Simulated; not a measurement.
# Ca2Al2F8O4, PBE: a self-consistent calculation at fixed positions

Program: an electronic-structure code (development build), plane waves with its own PAW datasets. The cell is strained, with displaced atoms. It was generated, and needn't be a real material.

## Input

Lengths are in Å, energies in eV and positions fractional. Keys for the starting density, mixing and convergence are left out.

```yaml
crystal:
  lattice:
    - [4.866692, 0.024207, -0.020667]
    - [-2.270946, 6.386153, 0.014933]
    - [-0.618754, -1.646557, 6.684531]
  atoms:
    - { symbol: Ca, position: [0.350625, 0.388473, 0.216253] }
    - { symbol: Ca, position: [0.635485, 0.604777, 0.782528] }
    - { symbol: Al, position: [0.000905, 0.828664, 0.342903] }
    - { symbol: Al, position: [0.009331, 0.17626, 0.657723] }
    - { symbol: F, position: [0.244412, 0.685855, 0.298787] }
    - { symbol: F, position: [0.767084, 0.31506, 0.708402] }
    - { symbol: F, position: [0.189549, 0.007881, 0.20588] }
    - { symbol: F, position: [0.794687, 0.980277, 0.789295] }
    - { symbol: F, position: [0.733751, 0.674364, 0.120252] }
    - { symbol: F, position: [0.280158, 0.312241, 0.882253] }
    - { symbol: F, position: [0.243802, 0.383428, 0.538119] }
    - { symbol: F, position: [0.765899, 0.63374, 0.472069] }
    - { symbol: O, position: [0.777512, 0.24457, 0.149512] }
    - { symbol: O, position: [0.213851, 0.746599, 0.847824] }
    - { symbol: O, position: [0.210847, 0.997198, 0.591452] }
    - { symbol: O, position: [0.784063, 0.006485, 0.411017] }
kpoints:
  mp_grid: { grid: [4, 3, 3], shift: [0.0, 0.5, 0.0] }
magnetization:
  spin_polarized: false
scf:
  occupations: { method: fermi_dirac }
  lower_state_search: "off"
hamiltonian:
  pseudopotentials: { kind: paw }
  xc: pbe
basis:
  ecutwfc: 420
```

## Result

- Free energy: -13448.9408 eV per cell, -840.5588 eV per atom (its zero depends on the PAW datasets)
- Energy extrapolated to zero smearing: -13448.6369 eV per cell
- Valence electrons: 106
- k-points at the start of the run: 19
- Spin: not polarised

Electrons near each atom are the smooth valence density's integral over a sphere (radii in Å: Ca 1.40, Al 1.40, F 0.96, O 0.95). The spheres may overlap, only waves up to 11 Å⁻¹ are summed, and the values aren't ionic charges.

| Atom | Electrons |
|---|---|
| Ca 1 | 8.48 |
| Ca 2 | 8.51 |
| Al 3 | 4.67 |
| Al 4 | 4.57 |
| F 5 | 6.75 |
| F 6 | 6.75 |
| F 7 | 6.71 |
| F 8 | 6.66 |
| F 9 | 6.78 |
| F 10 | 6.78 |
| F 11 | 6.75 |
| F 12 | 6.74 |
| O 13 | 5.15 |
| O 14 | 5.14 |
| O 15 | 5.49 |
| O 16 | 5.45 |

Long-wave Fourier components of the smooth valence density, as its integral over the cell times exp(-iG·r), in electrons:

| h k l | d, Å | Re | Im |
|---|---|---|---|
| 0 0 1 | 6.683 | -5.23 | 0.63 |
| 0 1 0 | 6.213 | -6.82 | 0.38 |
| 0 1 -1 | 5.211 | -6.74 | -0.50 |
| 1 0 0 | 4.526 | 1.85 | -0.16 |
| 1 -1 0 | 4.502 | 20.9 | -0.05 |
| 0 1 1 | 4.091 | 2.21 | -1.39 |
| 1 0 -1 | 4.086 | 4.40 | 0.71 |
| 1 -1 1 | 3.738 | -2.48 | -0.92 |
| 1 -1 -1 | 3.730 | 2.90 | -1.39 |
| 1 0 1 | 3.481 | -13.3 | -0.57 |
| 0 0 2 | 3.342 | -18.9 | -0.78 |
| 0 1 -2 | 3.288 | 9.90 | -0.06 |
| 1 1 -1 | 3.167 | -2.16 | -0.02 |
| 1 1 0 | 3.161 | 6.16 | 1.00 |

This state isn't known to be the ground state.
